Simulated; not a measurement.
# Cr4O6, r2SCAN: a self-consistent calculation at fixed positions

Program: an electronic-structure code (development build), plane waves with its own PAW datasets. The cell is a known structure type with other elements put in, at an estimated volume. It was generated, and needn't be a real material.

## Input

Lengths are in Å, energies in eV and positions fractional. Keys for the starting density, mixing and convergence are left out.

```yaml
crystal:
  lattice:
    - [2.321168, -4.02038, 0.0]
    - [-2.321168, 1.340124, 4.171972]
    - [-2.321168, -4.02038, 0.0]
  atoms:
    - { symbol: Cr, position: [0.7108, 0.0662, 0.6446], spin: 3.0 }
    - { symbol: Cr, position: [0.2892, 0.4338, 0.8554], spin: -3.0 }
    - { symbol: Cr, position: [0.2892, 0.9338, 0.3554], spin: 3.0 }
    - { symbol: Cr, position: [0.7108, 0.5662, 0.1446], spin: -3.0 }
    - { symbol: O, position: [0.8049, 0.75, 0.4451] }
    - { symbol: O, position: [0.1951, 0.75, 0.75] }
    - { symbol: O, position: [0.5, 0.75, 0.0549] }
    - { symbol: O, position: [0.1951, 0.25, 0.5549] }
    - { symbol: O, position: [0.8049, 0.25, 0.25] }
    - { symbol: O, position: [0.5, 0.25, 0.9451] }
kpoints:
  mp_grid: { grid: [5, 4, 5], shift: [0.5, 0.5, 0.0] }
magnetization:
  spin_polarized: true
scf:
  occupations: { method: cold, width: 0.0151 }
hamiltonian:
  pseudopotentials: { kind: paw }
  xc: r2scan
basis:
  ecutwfc: 500
```

## Result

- Free energy: -16946.8291 eV per cell, -1694.6829 eV per atom (its zero depends on the PAW datasets)
- Energy extrapolated to zero smearing: -16946.8291 eV per cell
- Valence electrons: 92
- k-points at the start of the run: 50 (the crystal's symmetry wasn't imposed)
- Spin: collinear
- Total spin moment of the cell: about 0.0 μB

Electrons near each atom are the smooth valence density's integral over a sphere (radii in Å: Cr 1.40, O 0.95). The spheres may overlap, only waves up to 11 Å⁻¹ are summed, and the values aren't ionic charges. The spin moments are the program's own, from other spheres that don't overlap.

| Atom | Electrons | Spin moment, μB |
|---|---|---|
| Cr 1 | 15.60 | 2.07 |
| Cr 2 | 15.60 | -2.07 |
| Cr 3 | 15.60 | -2.07 |
| Cr 4 | 15.60 | 2.07 |
| O 5 | 6.03 | 0.00 |
| O 6 | 6.03 | 0.00 |
| O 7 | 6.03 | 0.00 |
| O 8 | 6.03 | 0.00 |
| O 9 | 6.03 | 0.00 |
| O 10 | 6.03 | 0.00 |

Long-wave Fourier components of the smooth valence density, as its integral over the cell times exp(-iG·r), in electrons:

| h k l | d, Å | Re | Im |
|---|---|---|---|
| 0 1 1 | 3.382 | -12.8 | 0.00 |
| 1 0 0 | 3.382 | -12.8 | 0.00 |
| 1 -1 1 | 3.382 | -12.8 | 0.00 |
| 1 1 1 | 2.469 | -26.1 | 0.00 |
| 0 1 -1 | 2.469 | -26.1 | 0.00 |
| 1 -2 0 | 2.469 | -26.1 | 0.00 |
| 1 -1 -1 | 2.321 | 20.2 | 0.00 |
| 1 0 2 | 2.321 | 20.2 | 0.00 |
| 2 -1 1 | 2.321 | 20.2 | 0.00 |
| 0 2 0 | 2.086 | -0.84 | 0.00 |
| 1 1 2 | 2.028 | -15.9 | 0.00 |
| 2 0 1 | 2.028 | 15.9 | 0.00 |
| 1 0 -1 | 2.028 | -15.9 | 0.00 |
| 1 -2 -1 | 2.028 | 15.9 | 0.00 |

This state isn't known to be the ground state.
